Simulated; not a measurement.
# La4N4, r2SCAN: a self-consistent calculation at fixed positions

Program: an electronic-structure code (development build), plane waves with its own PAW datasets. The cell is strained, with displaced atoms. It was generated, and needn't be a real material.

## Input

Lengths are in Å, energies in eV and positions fractional. Keys for the starting density, mixing and convergence are left out.

```yaml
crystal:
  lattice:
    - [-2.785582, 0.066945, 2.621753]
    - [2.775675, -5.353281, 2.477957]
    - [2.628197, 5.339692, 2.598257]
  atoms:
    - { symbol: La, position: [0.915888, 0.038195, 0.051638] }
    - { symbol: La, position: [0.007295, 0.48673, 0.526847] }
    - { symbol: La, position: [0.53837, 0.026656, 0.509483] }
    - { symbol: La, position: [0.514627, 0.490999, 0.011577] }
    - { symbol: "N", position: [0.030594, 0.224575, 0.723519] }
    - { symbol: "N", position: [0.992302, 0.743717, 0.242094] }
    - { symbol: "N", position: [0.518723, 0.266244, 0.249511] }
    - { symbol: "N", position: [0.507089, 0.746225, 0.781484] }
kpoints:
  mp_grid: { grid: [5, 3, 3], shift: [0.0, 0.5, 0.5] }
magnetization:
  spin_polarized: false
scf:
  occupations: { method: fermi_dirac }
  lower_state_search: "off"
hamiltonian:
  pseudopotentials: { kind: paw }
  xc: r2scan
basis:
  ecutwfc: 500
```

## Result

- Free energy: -26608.5209 eV per cell, -3326.0651 eV per atom (its zero depends on the PAW datasets)
- Energy extrapolated to zero smearing: -26608.5164 eV per cell
- Valence electrons: 64
- k-points at the start of the run: 23
- Spin: not polarised

Electrons near each atom are the smooth valence density's integral over a sphere (radii in Å: La 1.40, N 1.02). The spheres may overlap, only waves up to 11 Å⁻¹ are summed, and the values aren't ionic charges.

| Atom | Electrons |
|---|---|
| La 1 | 8.35 |
| La 2 | 8.25 |
| La 3 | 8.29 |
| La 4 | 8.28 |
| N 5 | 4.83 |
| N 6 | 4.70 |
| N 7 | 4.90 |
| N 8 | 4.68 |

Long-wave Fourier components of the smooth valence density, as its integral over the cell times exp(-iG·r), in electrons:

| h k l | d, Å | Re | Im |
|---|---|---|---|
| 0 1 0 | 6.090 | -0.33 | -4.29 |
| 0 0 1 | 6.078 | 0.11 | -1.50 |
| 0 1 -1 | 5.344 | -0.28 | 3.02 |
| 1 0 0 | 3.816 | -0.64 | 4.55 |
| 0 1 1 | 3.700 | -0.91 | 0.80 |
| 1 -1 0 | 3.342 | 0.29 | 3.30 |
| 1 0 -1 | 3.277 | -4.07 | 2.34 |
| 0 2 -1 | 3.213 | -1.86 | -0.22 |
| 0 1 -2 | 3.208 | 2.55 | -0.82 |
| 1 0 1 | 3.189 | -0.11 | 1.43 |
| 1 -1 1 | 3.159 | 2.09 | 0.55 |
| 1 1 0 | 3.136 | 0.52 | 2.56 |
| 1 1 -1 | 3.055 | 1.32 | 2.77 |
| 0 2 0 | 3.045 | 1.63 | -2.99 |

This state isn't known to be the ground state.
